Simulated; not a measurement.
# Ca4Ga4Pd4, RPBE: a self-consistent calculation at fixed positions

Program: an electronic-structure code (development build), plane waves with its own PAW datasets. The cell is disordered. It was generated, and needn't be a real material.

## Input

Lengths are in Å, energies in eV and positions fractional. Keys for the starting density, mixing and convergence are left out.

```yaml
crystal:
  lattice:
    - [6.886868, -0.086572, -0.62388]
    - [0.090104, 5.716056, 0.692996]
    - [0.646358, 0.049493, 6.556281]
  atoms:
    - { symbol: Ca, position: [0.154733, 0.406219, 0.874652] }
    - { symbol: Ca, position: [0.702235, 0.837892, 0.343507] }
    - { symbol: Ca, position: [0.049214, 0.889743, 0.978309] }
    - { symbol: Ca, position: [0.62958, 0.020853, 0.875111] }
    - { symbol: Ga, position: [0.413611, 0.650057, 0.605675] }
    - { symbol: Ga, position: [0.949476, 0.077334, 0.579295] }
    - { symbol: Ga, position: [0.456774, 0.211848, 0.20139] }
    - { symbol: Ga, position: [0.194289, 0.890387, 0.365368] }
    - { symbol: Pd, position: [0.346987, 0.174967, 0.575772] }
    - { symbol: Pd, position: [0.00103, 0.517019, 0.473486] }
    - { symbol: Pd, position: [0.401223, 0.654594, 0.120131] }
    - { symbol: Pd, position: [0.876989, 0.271063, 0.186786] }
kpoints:
  mp_grid: { grid: [3, 3, 3], shift: [0.5, 0.0, 0.0] }
magnetization:
  spin_polarized: false
scf:
  occupations: { method: fermi_dirac }
  lower_state_search: "off"
hamiltonian:
  pseudopotentials: { kind: paw }
  xc: rpbe
basis:
  ecutwfc: 420
```

## Result

- Free energy: -50362.6684 eV per cell, -4196.8890 eV per atom (its zero depends on the PAW datasets)
- Energy extrapolated to zero smearing: -50362.5526 eV per cell
- Valence electrons: 164
- k-points at the start of the run: 14
- Spin: not polarised

Electrons near each atom are the smooth valence density's integral over a sphere (radii in Å: Ca 1.40, Ga 1.40, Pd 1.40). The spheres may overlap, only waves up to 11 Å⁻¹ are summed, and the values aren't ionic charges.

| Atom | Electrons |
|---|---|
| Ca 1 | 8.66 |
| Ca 2 | 8.67 |
| Ca 3 | 8.63 |
| Ca 4 | 8.55 |
| Ga 5 | 11.94 |
| Ga 6 | 12.15 |
| Ga 7 | 12.04 |
| Ga 8 | 12.29 |
| Pd 9 | 17.33 |
| Pd 10 | 17.29 |
| Pd 11 | 17.29 |
| Pd 12 | 17.24 |

Long-wave Fourier components of the smooth valence density, as its integral over the cell times exp(-iG·r), in electrons:

| h k l | d, Å | Re | Im |
|---|---|---|---|
| 1 0 0 | 6.915 | 3.76 | -23.8 |
| 0 0 1 | 6.533 | -20.7 | -22.6 |
| 0 1 0 | 5.710 | 7.33 | -8.50 |
| 1 0 1 | 4.770 | -4.31 | 10.0 |
| 1 0 -1 | 4.728 | -19.2 | 8.67 |
| 0 1 1 | 4.603 | -0.67 | 3.97 |
| 1 -1 0 | 4.422 | -11.3 | 18.1 |
| 1 1 0 | 4.384 | 6.79 | -2.06 |
| 0 1 -1 | 4.049 | -3.40 | -2.48 |
| 1 -1 -1 | 3.833 | 3.10 | -1.08 |
| 1 1 1 | 3.830 | 6.64 | -5.60 |
| 1 -1 1 | 3.512 | -10.6 | 27.0 |
| 1 1 -1 | 3.476 | 25.8 | 18.2 |
| 2 0 0 | 3.458 | 23.5 | 31.0 |

This state isn't known to be the ground state.
